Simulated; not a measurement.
# SrGa2, a composed functional: a self-consistent calculation at fixed positions

Program: an electronic-structure code (development build), plane waves with its own PAW datasets. The cell is disordered. It was generated, and needn't be a real material.

## Input

Lengths are in Å, energies in eV and positions fractional. Keys for the starting density, mixing and convergence are left out.

```yaml
crystal:
  lattice:
    - [4.094076, -0.073151, 0.181264]
    - [-0.10633, 4.528204, -0.377161]
    - [-0.193065, -0.586703, 4.320933]
  atoms:
    - { symbol: Sr, position: [0.560773, 0.294804, 0.510117] }
    - { symbol: Ga, position: [0.081831, 0.73573, 0.328455] }
    - { symbol: Ga, position: [0.051889, 0.124723, 0.968741] }
kpoints:
  mp_grid: { grid: [5, 4, 4], shift: [0.0, 0.0, 0.0] }
magnetization:
  spin_polarized: false
scf:
  occupations: { method: fermi_dirac, width: 0.1017 }
  lower_state_search: "off"
hamiltonian:
  pseudopotentials: { kind: paw }
  xc: { exchange: rpbe, correlation: lyp }
basis:
  ecutwfc: 420
```

## Result

- Free energy: -11127.9161 eV per cell, -3709.3054 eV per atom (its zero depends on the PAW datasets)
- Energy extrapolated to zero smearing: -11127.8694 eV per cell
- Valence electrons: 36
- k-points at the start of the run: 42
- Spin: not polarised

Electrons near each atom are the smooth valence density's integral over a sphere (radii in Å: Sr 1.40, Ga 1.40). The spheres may overlap, only waves up to 11 Å⁻¹ are summed, and the values aren't ionic charges.

| Atom | Electrons |
|---|---|
| Sr 1 | 8.16 |
| Ga 2 | 11.95 |
| Ga 3 | 11.98 |

Long-wave Fourier components of the smooth valence density, as its integral over the cell times exp(-iG·r), in electrons:

| h k l | d, Å | Re | Im |
|---|---|---|---|
| 0 1 0 | 4.434 | 4.88 | -3.26 |
| 0 0 1 | 4.263 | -1.02 | -6.95 |
| 1 0 0 | 4.095 | 13.3 | -6.22 |
| 0 1 -1 | 3.468 | -1.54 | -8.23 |
| 1 -1 0 | 3.079 | 2.54 | -8.19 |
| 1 0 -1 | 2.965 | 12.3 | 3.12 |
| 1 1 0 | 2.942 | 10.5 | 3.64 |
| 1 0 1 | 2.941 | 5.33 | -7.86 |
| 0 1 1 | 2.788 | 16.8 | -4.23 |
| 1 -1 1 | 2.685 | 3.52 | 16.7 |
| 1 1 -1 | 2.609 | -8.34 | -11.8 |
| 1 -1 -1 | 2.341 | 15.3 | 4.47 |
| 1 1 1 | 2.269 | 7.16 | -14.4 |
| 0 2 0 | 2.217 | -9.73 | -7.20 |

This state isn't known to be the ground state.
